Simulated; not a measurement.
# Ba2Cd2Sb2F2, LDA: a self-consistent calculation at fixed positions

Program: an electronic-structure code (development build), plane waves with its own PAW datasets. The cell is a known structure type with other elements put in, at an estimated volume, with no exact symmetry. It was generated, and needn't be a real material.

## Input

Lengths are in Å, energies in eV and positions fractional. Keys for the starting density, mixing and convergence are left out.

```yaml
crystal:
  lattice:
    - [4.47916672, -0.01989013, 0.08808473]
    - [-0.01989013, 4.49184908, 0.04457205]
    - [0.18735665, 0.09480447, 10.01280363]
  atoms:
    - { symbol: Ba, position: [0.242879, 0.257105, 0.35443] }
    - { symbol: Ba, position: [0.741577, 0.771156, 0.634986] }
    - { symbol: Cd, position: [0.250629, 0.740527, 0.9916] }
    - { symbol: Cd, position: [0.739032, 0.261915, 0.002259] }
    - { symbol: Sb, position: [0.241591, 0.265187, 0.807064] }
    - { symbol: Sb, position: [0.796517, 0.71178, 0.201806] }
    - { symbol: F, position: [0.266717, 0.713015, 0.503899] }
    - { symbol: F, position: [0.735977, 0.241323, 0.499983] }
kpoints:
  mp_grid: { grid: [4, 4, 2], shift: [0.0, 0.0, 0.0] }
magnetization:
  spin_polarized: false
scf:
  occupations: { method: cold, width: 0.1358 }
  lower_state_search: "off"
hamiltonian:
  pseudopotentials: { kind: paw }
  xc: lda
basis:
  ecutwfc: 420
```

## Result

- Free energy: -42062.7374 eV per cell, -5257.8422 eV per atom (its zero depends on the PAW datasets)
- Energy extrapolated to zero smearing: -42062.7374 eV per cell
- Valence electrons: 104
- k-points at the start of the run: 20
- Spin: not polarised

Electrons near each atom are the smooth valence density's integral over a sphere (radii in Å: Ba 1.40, Cd 1.40, Sb 1.40, F 0.96). The spheres may overlap, only waves up to 11 Å⁻¹ are summed, and the values aren't ionic charges.

| Atom | Electrons |
|---|---|
| Ba 1 | 7.37 |
| Ba 2 | 7.37 |
| Cd 3 | 18.74 |
| Cd 4 | 18.72 |
| Sb 5 | 13.20 |
| Sb 6 | 13.21 |
| F 7 | 6.68 |
| F 8 | 6.68 |

Long-wave Fourier components of the smooth valence density, as its integral over the cell times exp(-iG·r), in electrons:

| h k l | d, Å | Re | Im |
|---|---|---|---|
| 0 0 1 | 10.006 | 22.5 | 0.25 |
| 0 0 2 | 5.003 | 25.2 | 1.89 |
| 0 1 0 | 4.491 | -6.71 | -0.47 |
| 1 0 0 | 4.477 | 1.46 | -0.50 |
| 1 0 1 | 4.146 | 14.8 | -3.97 |
| 0 1 1 | 4.128 | 8.72 | 1.45 |
| 0 1 -1 | 4.067 | -13.7 | -2.92 |
| 1 0 -1 | 4.029 | -12.2 | 1.88 |
| 1 0 2 | 3.402 | 16.8 | -0.55 |
| 0 1 2 | 3.375 | 17.9 | -0.15 |
| 0 0 3 | 3.335 | 7.92 | 4.18 |
| 0 1 -2 | 3.310 | -18.3 | -0.15 |
| 1 0 -2 | 3.274 | -25.7 | 1.03 |
| 1 -1 0 | 3.186 | -14.0 | -1.75 |

This state isn't known to be the ground state.
